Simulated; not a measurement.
# Sn4As8Zn4, PBE: a self-consistent calculation at fixed positions

Program: an electronic-structure code (development build), plane waves with its own PAW datasets. The cell is a slab in vacuum. It was generated, and needn't be a real material.

## Input

Lengths are in Å, energies in eV and positions fractional. Keys for the starting density, mixing and convergence are left out.

```yaml
crystal:
  lattice:
    - [5.837418, 0.0, 0.0]
    - [3.044834, 10.737058, 0.0]
    - [0.0, 0.0, 23.37068702]
  atoms:
    - { symbol: Sn, position: [0.472005, 0.011746, 0.36370347] }
    - { symbol: Sn, position: [0.245064, 0.501598, 0.50317652] }
    - { symbol: Sn, position: [0.684204, 0.635955, 0.39776472] }
    - { symbol: Sn, position: [0.442893, 0.103636, 0.54243431] }
    - { symbol: As, position: [0.343538, 0.829192, 0.37677556] }
    - { symbol: As, position: [0.084757, 0.301124, 0.52664553] }
    - { symbol: As, position: [0.918506, 0.68549, 0.4881736] }
    - { symbol: As, position: [0.678085, 0.132589, 0.63629653] }
    - { symbol: As, position: [0.73801, 0.067525, 0.4613912] }
    - { symbol: As, position: [0.487541, 0.541624, 0.59240045] }
    - { symbol: As, position: [0.528537, 0.444823, 0.42249404] }
    - { symbol: As, position: [0.303136, 0.896061, 0.55740954] }
    - { symbol: Zn, position: [0.882398, 0.251363, 0.43670879] }
    - { symbol: Zn, position: [0.642859, 0.716164, 0.57318448] }
    - { symbol: Zn, position: [0.036869, 0.876637, 0.47549137] }
    - { symbol: Zn, position: [0.866336, 0.332849, 0.61364106] }
kpoints:
  mp_grid: { grid: [3, 2, 1], shift: [0.0, 0.5, 0.0] }
magnetization:
  spin_polarized: false
scf:
  occupations: { method: fermi_dirac }
  lower_state_search: "off"
hamiltonian:
  pseudopotentials: { kind: paw }
  xc: pbe
efield:
  axis: 3
  dipole_correction: true
basis:
  ecutwfc: 420
```

## Result

- Free energy: -76216.0297 eV per cell, -4763.5019 eV per atom (its zero depends on the PAW datasets)
- Energy extrapolated to zero smearing: -76215.8358 eV per cell
- Valence electrons: 224
- k-points at the start of the run: 3
- Spin: not polarised

Electrons near each atom are the smooth valence density's integral over a sphere (radii in Å: Sn 1.40, As 1.40, Zn 1.40). The spheres may overlap, only waves up to 11 Å⁻¹ are summed, and the values aren't ionic charges.

| Atom | Electrons |
|---|---|
| Sn 1 | 12.19 |
| Sn 2 | 12.42 |
| Sn 3 | 12.26 |
| Sn 4 | 12.33 |
| As 5 | 14.11 |
| As 6 | 14.10 |
| As 7 | 14.22 |
| As 8 | 13.69 |
| As 9 | 14.13 |
| As 10 | 13.91 |
| As 11 | 14.08 |
| As 12 | 13.92 |
| Zn 13 | 11.09 |
| Zn 14 | 11.23 |
| Zn 15 | 11.28 |
| Zn 16 | 11.01 |

Long-wave Fourier components of the smooth valence density, as its integral over the cell times exp(-iG·r), in electrons:

| h k l | d, Å | Re | Im |
|---|---|---|---|
| 0 0 1 | 23.371 | -194 | -3.07 |
| 0 0 2 | 11.685 | 119 | 3.16 |
| 0 1 0 | 10.737 | 5.27 | 2.23 |
| 0 1 1 | 9.757 | 15.7 | -9.10 |
| 0 1 -1 | 9.757 | -18.0 | 3.73 |
| 0 1 2 | 7.906 | -27.5 | 10.9 |
| 0 1 -2 | 7.906 | 14.0 | -4.52 |
| 0 0 3 | 7.790 | -37.4 | 0.09 |
| 0 1 3 | 6.305 | 17.4 | -4.99 |
| 0 1 -3 | 6.305 | 1.01 | 0.49 |
| 0 0 4 | 5.843 | -15.9 | -4.27 |
| 1 1 0 | 5.649 | 10.4 | -17.7 |
| 1 0 0 | 5.616 | -29.9 | 16.3 |
| 1 1 1 | 5.491 | -13.5 | 15.5 |

This state isn't known to be the ground state.
